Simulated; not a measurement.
# Th2Se2, a composed functional: a self-consistent calculation at fixed positions

Program: an electronic-structure code (development build), plane waves with its own PAW datasets. The cell is strained, with displaced atoms. It was generated, and needn't be a real material.

## Input

Lengths are in Å, energies in eV and positions fractional. Keys for the starting density, mixing and convergence are left out.

```yaml
crystal:
  lattice:
    - [-2.984009, 5.918598, 2.987773]
    - [2.968415, 0.001155, 2.96987]
    - [2.978761, 2.961271, -0.009191]
  atoms:
    - { symbol: Th, position: [0.022114, 0.956296, 0.972755] }
    - { symbol: Th, position: [0.538044, 0.479831, 0.888226] }
    - { symbol: Se, position: [0.279218, 0.758195, 0.440724] }
    - { symbol: Se, position: [0.753601, 0.292597, 0.402761] }
kpoints:
  mp_grid: { grid: [3, 5, 5], shift: [0.0, 0.0, 0.0] }
magnetization:
  spin_polarized: false
scf:
  occupations: { method: fermi_dirac }
  lower_state_search: "off"
hamiltonian:
  pseudopotentials: { kind: paw }
  xc: { exchange: r2scan, correlation: pbe }
basis:
  ecutwfc: 500
```

## Result

- Free energy: -37446.4433 eV per cell, -9361.6108 eV per atom (its zero depends on the PAW datasets)
- Energy extrapolated to zero smearing: -37446.3842 eV per cell
- Valence electrons: 56
- k-points at the start of the run: 38
- Spin: not polarised

Electrons near each atom are the smooth valence density's integral over a sphere (radii in Å: Th 1.40, Se 1.40). The spheres may overlap, only waves up to 11 Å⁻¹ are summed, and the values aren't ionic charges.

| Atom | Electrons |
|---|---|
| Th 1 | 8.55 |
| Th 2 | 8.64 |
| Se 3 | 15.37 |
| Se 4 | 15.50 |

Long-wave Fourier components of the smooth valence density, as the integral over the cell of the density times exp(-iG·r), in electrons:

| h k l | d, Å | Re | Im |
|---|---|---|---|
| 1 0 0 | 6.875 | -2.18 | 1.19 |
| 0 1 0 | 3.584 | -2.79 | 1.19 |
| 0 1 1 | 3.584 | 0.92 | -1.75 |
| 1 0 1 | 3.577 | 4.96 | -0.39 |
| 0 0 1 | 3.440 | -12.3 | -7.15 |
| 2 0 0 | 3.438 | -13.9 | 1.18 |
| 1 1 1 | 3.426 | -14.3 | -1.14 |
| 1 -1 0 | 3.424 | -14.2 | -5.07 |
| 1 1 0 | 2.979 | 28.3 | -5.54 |
| 1 -1 -1 | 2.977 | 24.4 | -14.4 |
| 2 0 1 | 2.960 | 27.1 | 6.26 |
| 1 0 -1 | 2.740 | 0.47 | 2.04 |
| 2 1 1 | 2.723 | 3.62 | -0.12 |
| 2 -1 0 | 2.721 | 5.55 | -0.11 |

This state isn't known to be the ground state.
